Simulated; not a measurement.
# Pd4Se8, r2SCAN: a self-consistent calculation at fixed positions

Program: an electronic-structure code (development build), plane waves with its own PAW datasets. The cell is a slab in vacuum. It was generated, and needn't be a real material.

## Input

Lengths are in Å, energies in eV and positions fractional. Keys for the starting density, mixing and convergence are left out.

```yaml
crystal:
  lattice:
    - [5.891324, 0.0, 0.0]
    - [0.029943, 7.687268, 0.0]
    - [0.0, 0.0, 13.224804]
  atoms:
    - { symbol: Pd, position: [0.989013, 0.986, 0.315123] }
    - { symbol: Pd, position: [0.989851, 0.505549, 0.097918] }
    - { symbol: Pd, position: [0.461617, 0.999371, 0.117705] }
    - { symbol: Pd, position: [0.487548, 0.511549, 0.33582] }
    - { symbol: Se, position: [0.097756, 0.412826, 0.39855] }
    - { symbol: Se, position: [0.876678, 0.908512, 0.052364] }
    - { symbol: Se, position: [0.393426, 0.588122, 0.145318] }
    - { symbol: Se, position: [0.621046, 0.103165, 0.29728] }
    - { symbol: Se, position: [0.8849, 0.590209, 0.270968] }
    - { symbol: Se, position: [0.13372, 0.10079, 0.155523] }
    - { symbol: Se, position: [0.636588, 0.411466, 0.062977] }
    - { symbol: Se, position: [0.389353, 0.916436, 0.377592] }
kpoints:
  mp_grid: { grid: [3, 3, 1], shift: [0.0, 0.5, 0.0] }
magnetization:
  spin_polarized: false
scf:
  occupations: { method: fermi_dirac, width: 0.0188 }
  lower_state_search: "off"
hamiltonian:
  pseudopotentials: { kind: paw }
  xc: r2scan
basis:
  ecutwfc: 500
```

## Result

- Free energy: -71765.7456 eV per cell, -5980.4788 eV per atom (its zero depends on the PAW datasets)
- Energy extrapolated to zero smearing: -71765.7376 eV per cell
- Valence electrons: 200
- k-points at the start of the run: 5
- Spin: not polarised

Electrons near each atom are the smooth valence density's integral over a sphere (radii in Å: Pd 1.40, Se 1.40). The spheres may overlap, only waves up to 11 Å⁻¹ are summed, and the values aren't ionic charges.

| Atom | Electrons |
|---|---|
| Pd 1 | 17.27 |
| Pd 2 | 17.35 |
| Pd 3 | 17.37 |
| Pd 4 | 17.09 |
| Se 5 | 14.83 |
| Se 6 | 14.82 |
| Se 7 | 15.04 |
| Se 8 | 15.10 |
| Se 9 | 14.91 |
| Se 10 | 15.26 |
| Se 11 | 15.19 |
| Se 12 | 15.01 |

Long-wave Fourier components of the smooth valence density, as the integral over the cell of the density times exp(-iG·r), in electrons:

| h k l | d, Å | Re | Im |
|---|---|---|---|
| 0 0 1 | 13.225 | 28.4 | -140 |
| 0 1 0 | 7.687 | -1.31 | 1.31 |
| 0 1 1 | 6.646 | 0.13 | 0.13 |
| 0 1 -1 | 6.646 | -2.08 | 3.91 |
| 0 0 2 | 6.612 | -20.7 | -11.7 |
| 1 0 0 | 5.891 | 0.74 | 0.28 |
| 1 0 1 | 5.381 | 0.03 | 16.6 |
| 1 0 -1 | 5.381 | 5.89 | 13.6 |
| 0 1 2 | 5.013 | -7.78 | 1.55 |
| 0 1 -2 | 5.013 | -8.18 | -4.17 |
| 1 1 0 | 4.685 | -2.71 | -4.86 |
| 1 -1 0 | 4.667 | -2.33 | -5.06 |
| 1 1 1 | 4.416 | -1.41 | 4.01 |
| 1 1 -1 | 4.416 | 8.94 | 2.12 |

This state isn't known to be the ground state.
